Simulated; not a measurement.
# F10K4Si2, r2SCAN: a self-consistent calculation at fixed positions

Program: an electronic-structure code (development build), plane waves with its own PAW datasets. The cell is a known structure type with other elements put in, at an estimated volume. It was generated, and needn't be a real material.

## Input

Lengths are in Å, energies in eV and positions fractional. Keys for the starting density, mixing and convergence are left out.

```yaml
crystal:
  lattice:
    - [6.026592, 0.0, 0.0]
    - [3.013296, -6.597014, 0.0]
    - [0.0, 0.0, -6.264992]
  atoms:
    - { symbol: F, position: [0.333, 0.778, 0.028] }
    - { symbol: F, position: [0.667, 0.222, 0.528] }
    - { symbol: F, position: [0.111, 0.222, 0.972] }
    - { symbol: F, position: [0.889, 0.778, 0.472] }
    - { symbol: F, position: [0.667, 0.222, 0.972] }
    - { symbol: F, position: [0.333, 0.778, 0.472] }
    - { symbol: F, position: [0.889, 0.778, 0.028] }
    - { symbol: F, position: [0.111, 0.222, 0.528] }
    - { symbol: K, position: [0.578, 0.844, 0.75] }
    - { symbol: K, position: [0.422, 0.156, 0.25] }
    - { symbol: K, position: [0.25, 0.5, 0.75] }
    - { symbol: K, position: [0.75, 0.5, 0.25] }
    - { symbol: Si, position: [0.911, 0.178, 0.75] }
    - { symbol: Si, position: [0.089, 0.822, 0.25] }
    - { symbol: F, position: [0.759, 0.482, 0.75] }
    - { symbol: F, position: [0.241, 0.518, 0.25] }
kpoints:
  mp_grid: { grid: [4, 3, 3], shift: [0.0, 0.0, 0.5] }
magnetization:
  spin_polarized: false
scf:
  occupations: { method: cold, width: 0.0186 }
  lower_state_search: "off"
hamiltonian:
  pseudopotentials: { kind: paw }
  xc: r2scan
total_charge: 1
basis:
  ecutwfc: 500
```

## Result

- Free energy: -15563.1969 eV per cell, -972.6998 eV per atom (its zero depends on the PAW datasets)
- Energy extrapolated to zero smearing: -15563.1965 eV per cell
- Valence electrons: 113
- k-points at the start of the run: 14
- Spin: not polarised

Electrons near each atom are the smooth valence density's integral over a sphere (radii in Å: F 0.96, K 1.40, Si 1.40). The spheres may overlap, only waves up to 11 Å⁻¹ are summed, and the values aren't ionic charges.

| Atom | Electrons |
|---|---|
| F 1 | 6.68 |
| F 2 | 6.68 |
| F 3 | 6.68 |
| F 4 | 6.68 |
| F 5 | 6.68 |
| F 6 | 6.68 |
| F 7 | 6.68 |
| F 8 | 6.68 |
| K 9 | 7.91 |
| K 10 | 7.91 |
| K 11 | 7.80 |
| K 12 | 7.80 |
| Si 13 | 3.38 |
| Si 14 | 3.38 |
| F 15 | 6.71 |
| F 16 | 6.71 |

Long-wave Fourier components of the smooth valence density, as its integral over the cell times exp(-iG·r), in electrons:

| h k l | d, Å | Re | Im |
|---|---|---|---|
| 0 1 0 | 6.597 | -8.61 | 0.00 |
| 1 0 0 | 5.482 | -1.13 | 0.00 |
| 1 1 0 | 5.482 | -1.13 | 0.00 |
| 0 1 1 | 4.543 | 2.42 | 0.00 |
| 0 1 -1 | 4.543 | -2.42 | 0.00 |
| 1 0 1 | 4.125 | -8.44 | 0.00 |
| 1 0 -1 | 4.125 | 8.44 | 0.00 |
| 1 1 1 | 4.125 | 8.44 | 0.00 |
| 1 1 -1 | 4.125 | -8.44 | 0.00 |
| 1 2 0 | 3.553 | -7.70 | 0.00 |
| 1 -1 0 | 3.553 | -7.70 | 0.00 |
| 0 2 0 | 3.299 | -26.2 | 0.00 |
| 0 0 2 | 3.132 | 8.26 | 0.00 |
| 1 2 1 | 3.090 | 12.5 | 0.00 |

This state isn't known to be the ground state.
